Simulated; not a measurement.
# Al7As8, r2SCAN: a self-consistent calculation at fixed positions

Program: an electronic-structure code (development build), plane waves with its own PAW datasets. The cell is a crystal's, with a point defect. It was generated, and needn't be a real material.

## Input

Lengths are in Å, energies in eV and positions fractional. Keys for the starting density, mixing and convergence are left out.

```yaml
crystal:
  lattice:
    - [0.0, 5.61087812, 5.61087812]
    - [5.61087812, 0.0, 5.61087812]
    - [5.61087812, 5.61087812, 0.0]
  atoms:
    - { symbol: Al, position: [0.0, 0.0, 0.5] }
    - { symbol: Al, position: [0.0, 0.5, 0.0] }
    - { symbol: Al, position: [0.0, 0.5, 0.5] }
    - { symbol: Al, position: [0.5, 0.0, 0.0] }
    - { symbol: Al, position: [0.5, 0.0, 0.5] }
    - { symbol: Al, position: [0.5, 0.5, 0.0] }
    - { symbol: Al, position: [0.5, 0.5, 0.5] }
    - { symbol: As, position: [0.125, 0.125, 0.125], spin: 0.25 }
    - { symbol: As, position: [0.125, 0.125, 0.625], spin: 0.25 }
    - { symbol: As, position: [0.125, 0.625, 0.125], spin: 0.25 }
    - { symbol: As, position: [0.125, 0.625, 0.625] }
    - { symbol: As, position: [0.625, 0.125, 0.125], spin: 0.25 }
    - { symbol: As, position: [0.625, 0.125, 0.625] }
    - { symbol: As, position: [0.625, 0.625, 0.125] }
    - { symbol: As, position: [0.625, 0.625, 0.625] }
kpoints:
  mp_grid: { grid: [3, 3, 3], shift: [0.0, 0.0, 0.0] }
magnetization:
  spin_polarized: true
scf:
  occupations: { method: fermi_dirac, width: 0.0264 }
hamiltonian:
  pseudopotentials: { kind: paw }
  xc: r2scan
basis:
  ecutwfc: 500
total_charge: -2
```

## Result

- Free energy: -42692.2462 eV per cell, -2846.1497 eV per atom (its zero depends on the PAW datasets)
- Energy extrapolated to zero smearing: -42692.2392 eV per cell
- Valence electrons: 143
- k-points at the start of the run: 4
- Spin: collinear
- Total spin moment of the cell: about 1.0 μB

Electrons near each atom are the smooth valence density's integral over a sphere (radii in Å: Al 1.40, As 1.40). The spheres may overlap, only waves up to 11 Å⁻¹ are summed, and the values aren't ionic charges. The spin moments are the program's own, from other spheres that don't overlap.

| Atom | Electrons | Spin moment, μB |
|---|---|---|
| Al 1 | 2.31 | 0.00 |
| Al 2 | 2.31 | 0.00 |
| Al 3 | 2.31 | 0.00 |
| Al 4 | 2.31 | 0.00 |
| Al 5 | 2.31 | 0.00 |
| Al 6 | 2.31 | 0.00 |
| Al 7 | 2.30 | 0.00 |
| As 8 | 14.29 | 0.12 |
| As 9 | 14.29 | 0.12 |
| As 10 | 14.29 | 0.12 |
| As 11 | 14.47 | 0.00 |
| As 12 | 14.29 | 0.12 |
| As 13 | 14.47 | 0.00 |
| As 14 | 14.47 | 0.00 |
| As 15 | 14.47 | 0.00 |

Long-wave Fourier components of the smooth valence density, as its integral over the cell times exp(-iG·r), in electrons:

| h k l | d, Å | Re | Im |
|---|---|---|---|
| 0 0 1 | 6.479 | -1.81 | -0.19 |
| 0 1 0 | 6.479 | -1.81 | -0.19 |
| 1 0 0 | 6.479 | -1.81 | -0.19 |
| 1 1 1 | 6.479 | -1.81 | 0.19 |
| 0 1 1 | 5.611 | -1.79 | 0.00 |
| 1 0 1 | 5.611 | -1.79 | 0.00 |
| 1 1 0 | 5.611 | -1.79 | 0.00 |
| 0 1 -1 | 3.967 | -0.95 | 0.00 |
| 1 0 -1 | 3.967 | -0.95 | 0.00 |
| 1 1 2 | 3.967 | -0.95 | 0.00 |
| 1 2 1 | 3.967 | -0.95 | 0.00 |
| 1 -1 0 | 3.967 | -0.95 | 0.00 |
| 2 1 1 | 3.967 | -0.95 | 0.00 |
| 0 1 2 | 3.384 | -0.68 | 0.10 |

This state isn't known to be the ground state.
